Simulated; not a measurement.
# Si3LaCo, r2SCAN: a self-consistent calculation at fixed positions

Program: an electronic-structure code (development build), plane waves with its own PAW datasets. The cell is a known structure type with other elements put in, then strained and with its atoms displaced. It was generated, and needn't be a real material.

## Input

Lengths are in Å, energies in eV and positions fractional. Keys for the starting density, mixing and convergence are left out.

```yaml
crystal:
  lattice:
    - [0.002384, 4.213514, -0.085705]
    - [4.331766, 0.002384, -0.07175]
    - [2.248462, 2.205166, -4.772087]
  atoms:
    - { symbol: Si, position: [0.783817, 0.760411, 0.441921] }
    - { symbol: La, position: [0.348024, 0.366466, 0.302028] }
    - { symbol: Si, position: [0.624346, 0.099007, 0.823274] }
    - { symbol: Si, position: [0.151833, 0.655907, 0.786395] }
    - { symbol: Co, position: [0.029005, 0.002732, 0.99339] }
kpoints:
  mp_grid: { grid: [5, 5, 4], shift: [0.0, 0.0, 0.0] }
magnetization:
  spin_polarized: false
scf:
  occupations: { method: fermi_dirac }
  lower_state_search: "off"
hamiltonian:
  pseudopotentials: { kind: paw }
  xc: r2scan
basis:
  ecutwfc: 500
```

## Result

- Free energy: -13315.9858 eV per cell, -2663.1972 eV per atom (its zero depends on the PAW datasets)
- Energy extrapolated to zero smearing: -13315.9614 eV per cell
- Valence electrons: 40
- k-points at the start of the run: 51
- Spin: not polarised

Electrons near each atom are the smooth valence density's integral over a sphere (radii in Å: Si 1.40, La 1.40, Co 1.39). The spheres may overlap, only waves up to 11 Å⁻¹ are summed, and the values aren't ionic charges.

| Atom | Electrons |
|---|---|
| Si 1 | 3.63 |
| La 2 | 8.30 |
| Si 3 | 3.51 |
| Si 4 | 3.49 |
| Co 5 | 17.44 |

Long-wave Fourier components of the smooth valence density, as its integral over the cell times exp(-iG·r), in electrons:

| h k l | d, Å | Re | Im |
|---|---|---|---|
| 0 0 1 | 4.688 | 12.1 | -2.42 |
| 0 1 1 | 3.983 | 11.9 | 3.91 |
| 1 0 1 | 3.902 | 10.9 | 0.93 |
| 0 1 0 | 3.881 | 11.0 | -2.19 |
| 1 0 0 | 3.784 | 10.8 | -5.57 |
| 1 1 1 | 3.019 | 15.7 | -1.32 |
| 1 -1 0 | 3.019 | 15.4 | -1.65 |
| 1 1 2 | 2.602 | 8.85 | -5.25 |
| 0 1 2 | 2.576 | 14.1 | 1.80 |
| 1 0 2 | 2.561 | 13.8 | 0.22 |
| 1 -1 1 | 2.545 | 9.81 | -5.35 |
| 1 -1 -1 | 2.531 | 9.22 | 1.50 |
| 0 1 -1 | 2.494 | 13.8 | -2.30 |
| 1 1 0 | 2.479 | 10.1 | 1.41 |

This state isn't known to be the ground state.
